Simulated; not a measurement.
# PbBr2F, RPBE: a self-consistent calculation at fixed positions

Program: an electronic-structure code (development build), plane waves with its own PAW datasets. The system is an isolated atom, molecule or cluster in a periodic box.

## Input

Lengths are in Å, energies in eV and positions fractional. Keys for the starting density, mixing and convergence are left out.

```yaml
crystal:
  lattice:
    - [12.876826, 0.0, 0.0]
    - [0.0, 14.231981, 0.0]
    - [0.0, 0.0, 13.730165]
  atoms:
    - { symbol: Pb, position: [0.581035132, 0.547149082, 0.491084382] }
    - { symbol: Br, position: [0.418964868, 0.593219756, 0.392925915] }
    - { symbol: Br, position: [0.557848065, 0.379071464, 0.544357167] }
    - { symbol: F, position: [0.579325618, 0.620928536, 0.607074085] }
kpoints:
  mp_grid: { grid: [1, 1, 1], shift: [0.0, 0.0, 0.0] }
magnetization:
  spin_polarized: true
scf:
  occupations: { method: fermi_dirac }
hamiltonian:
  pseudopotentials: { kind: paw }
  xc: rpbe
basis:
  ecutwfc: 420
```

## Result

- Free energy: -18311.4384 eV per cell, -4577.8596 eV per atom (its zero depends on the PAW datasets)
- Energy extrapolated to zero smearing: -18311.4126 eV per cell
- Valence electrons: 35
- k-points at the start of the run: 1
- Spin: collinear
- Total spin moment of the cell: about 0.9 μB

Electrons near each atom are the smooth valence density's integral over a sphere (radii in Å: Pb 1.40, Br 1.40, F 0.96). The spheres may overlap, only waves up to 11 Å⁻¹ are summed, and the values aren't ionic charges. The spin moments are the program's own, from other spheres that don't overlap.

| Atom | Electrons | Spin moment, μB |
|---|---|---|
| Pb 1 | 12.21 | 0.04 |
| Br 2 | 6.02 | 0.17 |
| Br 3 | 6.04 | 0.16 |
| F 4 | 6.72 | 0.08 |

Long-wave Fourier components of the smooth valence density, as its integral over the cell times exp(-iG·r), in electrons:

| h k l | d, Å | Re | Im |
|---|---|---|---|
| 0 1 0 | 14.232 | -28.3 | 7.79 |
| 0 0 1 | 13.730 | -30.5 | 1.34 |
| 1 0 0 | 12.877 | -29.9 | 8.82 |
| 0 1 1 | 9.881 | 25.5 | -6.36 |
| 0 1 -1 | 9.881 | 24.2 | -5.54 |
| 1 1 0 | 9.549 | 23.4 | -13.8 |
| 1 -1 0 | 9.549 | 24.9 | -0.88 |
| 1 0 1 | 9.393 | 21.7 | -9.78 |
| 1 0 -1 | 9.393 | 30.4 | -7.11 |
| 1 1 1 | 7.839 | -17.8 | 10.5 |
| 1 1 -1 | 7.839 | -23.2 | 13.4 |
| 1 -1 1 | 7.839 | -18.2 | 4.64 |
| 1 -1 -1 | 7.839 | -25.6 | -0.24 |
| 0 2 0 | 7.116 | 12.9 | -12.9 |

This state isn't known to be the ground state.
